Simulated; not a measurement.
# YbSb2Mg2, a composed functional: a self-consistent calculation at fixed positions

Program: an electronic-structure code (development build), plane waves with its own PAW datasets. The cell is a known structure type with other elements put in, then strained and with its atoms displaced. It was generated, and needn't be a real material.

## Input

Lengths are in Å, energies in eV and positions fractional. Keys for the starting density, mixing and convergence are left out.

```yaml
crystal:
  lattice:
    - [2.298947, 3.982131, 0.000729]
    - [-2.294705, 3.979682, 0.001046]
    - [-0.000512, 0.001658, 7.445363]
  atoms:
    - { symbol: Yb, position: [0.975443, 0.003248, 0.991625] }
    - { symbol: Sb, position: [0.671498, 0.64943, 0.248311] }
    - { symbol: Sb, position: [0.319716, 0.364256, 0.760694] }
    - { symbol: Mg, position: [0.680286, 0.660447, 0.632563] }
    - { symbol: Mg, position: [0.330564, 0.344514, 0.369266] }
kpoints:
  mp_grid: { grid: [5, 5, 3], shift: [0.0, 0.5, 0.0] }
magnetization:
  spin_polarized: false
scf:
  occupations: { method: cold, width: 0.1148 }
  lower_state_search: "off"
hamiltonian:
  pseudopotentials: { kind: paw }
  xc: { exchange: { pbe: 0.85, b88: 0.15 }, correlation: pbesol }
basis:
  ecutwfc: 420
```

## Result

- Free energy: -30663.9024 eV per cell, -6132.7805 eV per atom (its zero depends on the PAW datasets)
- Energy extrapolated to zero smearing: -30663.9516 eV per cell
- Valence electrons: 74
- k-points at the start of the run: 38
- Spin: not polarised

Electrons near each atom are the smooth valence density's integral over a sphere (radii in Å: Yb 1.40, Sb 1.40, Mg 1.40). The spheres may overlap, only waves up to 11 Å⁻¹ are summed, and the values aren't ionic charges.

| Atom | Electrons |
|---|---|
| Yb 1 | 22.05 |
| Sb 2 | 13.33 |
| Sb 3 | 13.35 |
| Mg 4 | 8.96 |
| Mg 5 | 8.96 |

Long-wave Fourier components of the smooth valence density, as its integral over the cell times exp(-iG·r), in electrons:

| h k l | d, Å | Re | Im |
|---|---|---|---|
| 0 0 1 | 7.445 | 10.7 | 1.20 |
| 1 1 0 | 3.981 | 1.74 | 3.06 |
| 1 0 0 | 3.981 | 1.65 | 2.88 |
| 0 1 0 | 3.977 | -3.45 | 0.34 |
| 0 0 2 | 3.723 | -3.95 | 3.15 |
| 1 1 1 | 3.511 | 13.6 | 3.34 |
| 1 0 1 | 3.511 | 30.0 | 3.89 |
| 1 0 -1 | 3.510 | 14.0 | 0.38 |
| 1 1 -1 | 3.510 | 31.3 | 1.90 |
| 0 1 1 | 3.509 | 29.4 | -0.43 |
| 0 1 -1 | 3.507 | 16.5 | -1.22 |
| 1 1 2 | 2.720 | 9.59 | 3.96 |
| 1 0 2 | 2.719 | 35.9 | 3.17 |
| 1 0 -2 | 2.719 | 10.2 | 1.55 |

This state isn't known to be the ground state.
